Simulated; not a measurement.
# F6SnCd, r2SCAN: a self-consistent calculation at fixed positions

Program: an electronic-structure code (development build), plane waves with its own PAW datasets. The cell is a crystal's, with a point defect. It was generated, and needn't be a real material. It carries a charge of +2 e.

## Input

Lengths are in Å, energies in eV and positions fractional. Keys for the starting density, mixing and convergence are left out.

```yaml
crystal:
  lattice:
    - [5.328885, -0.004081, -0.021648]
    - [-2.667977, 4.54936, -0.00337]
    - [-0.017088, -3.046264, 4.780405]
  atoms:
    - { symbol: F, position: [0.407136, 0.214185, 0.246029] }
    - { symbol: F, position: [0.011942, 0.445598, 0.258821] }
    - { symbol: F, position: [0.825524, 0.846426, 0.257765] }
    - { symbol: F, position: [0.577745, 0.750377, 0.740553] }
    - { symbol: Sn, position: [0.982512, 0.57339, 0.751255] }
    - { symbol: F, position: [0.199527, 0.185682, 0.744072] }
    - { symbol: Cd, position: [0.497623, 0.001855, 0.483911] }
    - { symbol: F, position: [0.989743, 0.986027, 0.980613] }
kpoints:
  mp_grid: { grid: [4, 5, 4], shift: [0.5, 0.5, 0.5] }
magnetization:
  spin_polarized: false
scf:
  occupations: { method: fermi_dirac, width: 0.036 }
  lower_state_search: "off"
hamiltonian:
  pseudopotentials: { kind: paw }
  xc: r2scan
total_charge: 2
basis:
  ecutwfc: 500
```

## Result

- Free energy: -19161.4969 eV per cell, -2395.1871 eV per atom (its zero depends on the PAW datasets)
- Energy extrapolated to zero smearing: -19161.4703 eV per cell
- Valence electrons: 74
- k-points at the start of the run: 40
- Spin: not polarised

Electrons near each atom are the smooth valence density's integral over a sphere (radii in Å: F 0.96, Sn 1.40, Cd 1.40). The spheres may overlap, only waves up to 11 Å⁻¹ are summed, and the values aren't ionic charges.

| Atom | Electrons |
|---|---|
| F 1 | 6.41 |
| F 2 | 6.45 |
| F 3 | 6.37 |
| F 4 | 6.42 |
| Sn 5 | 11.76 |
| F 6 | 6.42 |
| Cd 7 | 18.35 |
| F 8 | 6.47 |

Long-wave Fourier components of the smooth valence density, as the integral over the cell of the density times exp(-iG·r), in electrons:

| h k l | d, Å | Re | Im |
|---|---|---|---|
| 0 0 1 | 4.771 | -11.3 | 3.14 |
| 1 -1 0 | 4.385 | -6.61 | -3.54 |
| 1 0 0 | 4.362 | 0.28 | 0.06 |
| 0 1 -1 | 4.342 | -1.84 | 6.77 |
| 1 0 -1 | 3.884 | 17.3 | -4.15 |
| 1 -1 1 | 3.863 | 18.5 | 0.16 |
| 0 1 0 | 3.827 | 14.0 | 1.79 |
| 1 -1 -1 | 2.830 | 19.7 | -1.27 |
| 0 1 -2 | 2.821 | 23.5 | -4.20 |
| 1 0 1 | 2.809 | 20.2 | 3.48 |
| 2 -1 0 | 2.664 | 1.81 | -1.75 |
| 1 -2 1 | 2.637 | 1.75 | 0.78 |
| 1 1 -1 | 2.633 | 5.79 | 1.34 |
| 1 0 -2 | 2.441 | -13.3 | 0.09 |

This state isn't known to be the ground state.
